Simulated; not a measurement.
# Al3F9, r2SCAN: a self-consistent calculation at fixed positions

Program: an electronic-structure code (development build), plane waves with its own PAW datasets. The cell is strained, with displaced atoms. It was generated, and needn't be a real material.

## Input

Lengths are in Å, energies in eV and positions fractional. Keys for the starting density, mixing and convergence are left out.

```yaml
crystal:
  lattice:
    - [4.951305, -0.040096, -0.017254]
    - [-2.510376, 4.284826, -0.009119]
    - [-0.021873, -0.025977, 6.226544]
  atoms:
    - { symbol: Al, position: [0.988422, 0.971226, 0.990102] }
    - { symbol: Al, position: [0.335462, 0.681261, 0.654223] }
    - { symbol: Al, position: [0.691574, 0.31656, 0.308098] }
    - { symbol: F, position: [0.67477, 0.656513, 0.506097] }
    - { symbol: F, position: [0.351486, 0.014448, 0.502788] }
    - { symbol: F, position: [0.97368, 0.299055, 0.503928] }
    - { symbol: F, position: [0.15372, 0.814689, 0.155799] }
    - { symbol: F, position: [0.171529, 0.32995, 0.187109] }
    - { symbol: F, position: [0.676118, 0.847867, 0.161269] }
    - { symbol: F, position: [0.816012, 0.139304, 0.838929] }
    - { symbol: F, position: [0.324247, 0.161215, 0.855642] }
    - { symbol: F, position: [0.804016, 0.676605, 0.802727] }
kpoints:
  mp_grid: { grid: [4, 4, 3], shift: [0.5, 0.0, 0.0] }
magnetization:
  spin_polarized: false
scf:
  occupations: { method: fermi_dirac, width: 0.0421 }
  lower_state_search: "off"
hamiltonian:
  pseudopotentials: { kind: paw }
  xc: r2scan
basis:
  ecutwfc: 500
```

## Result

- Free energy: -8915.3677 eV per cell, -742.9473 eV per atom (its zero depends on the PAW datasets)
- Energy extrapolated to zero smearing: -8915.3677 eV per cell
- Valence electrons: 72
- k-points at the start of the run: 24
- Spin: not polarised

Electrons near each atom are the smooth valence density's integral over a sphere (radii in Å: Al 1.40, F 0.96). The spheres may overlap, only waves up to 11 Å⁻¹ are summed, and the values aren't ionic charges.

| Atom | Electrons |
|---|---|
| Al 1 | 6.14 |
| Al 2 | 1.78 |
| Al 3 | 1.69 |
| F 4 | 6.74 |
| F 5 | 6.75 |
| F 6 | 6.75 |
| F 7 | 6.79 |
| F 8 | 6.74 |
| F 9 | 6.80 |
| F 10 | 6.80 |
| F 11 | 6.82 |
| F 12 | 6.82 |

Long-wave Fourier components of the smooth valence density, as the integral over the cell of the density times exp(-iG·r), in electrons:

| h k l | d, Å | Re | Im |
|---|---|---|---|
| 0 0 1 | 6.226 | 0.05 | 0.31 |
| 1 -1 0 | 4.312 | 8.20 | 0.78 |
| 0 1 0 | 4.264 | 9.03 | -0.30 |
| 1 0 0 | 4.252 | 5.57 | 2.76 |
| 1 -1 -1 | 3.548 | -4.14 | -1.13 |
| 1 -1 1 | 3.542 | 11.8 | 2.08 |
| 0 1 -1 | 3.532 | -0.73 | 0.06 |
| 1 0 -1 | 3.528 | 12.9 | -0.47 |
| 0 1 1 | 3.505 | 11.3 | 2.14 |
| 1 0 1 | 3.494 | -6.50 | -3.28 |
| 0 0 2 | 3.113 | 0.35 | -1.08 |
| 1 -1 -2 | 2.526 | -9.78 | -2.71 |
| 0 1 -2 | 2.525 | -9.74 | -3.72 |
| 1 0 -2 | 2.524 | 1.91 | 0.76 |

This state isn't known to be the ground state.
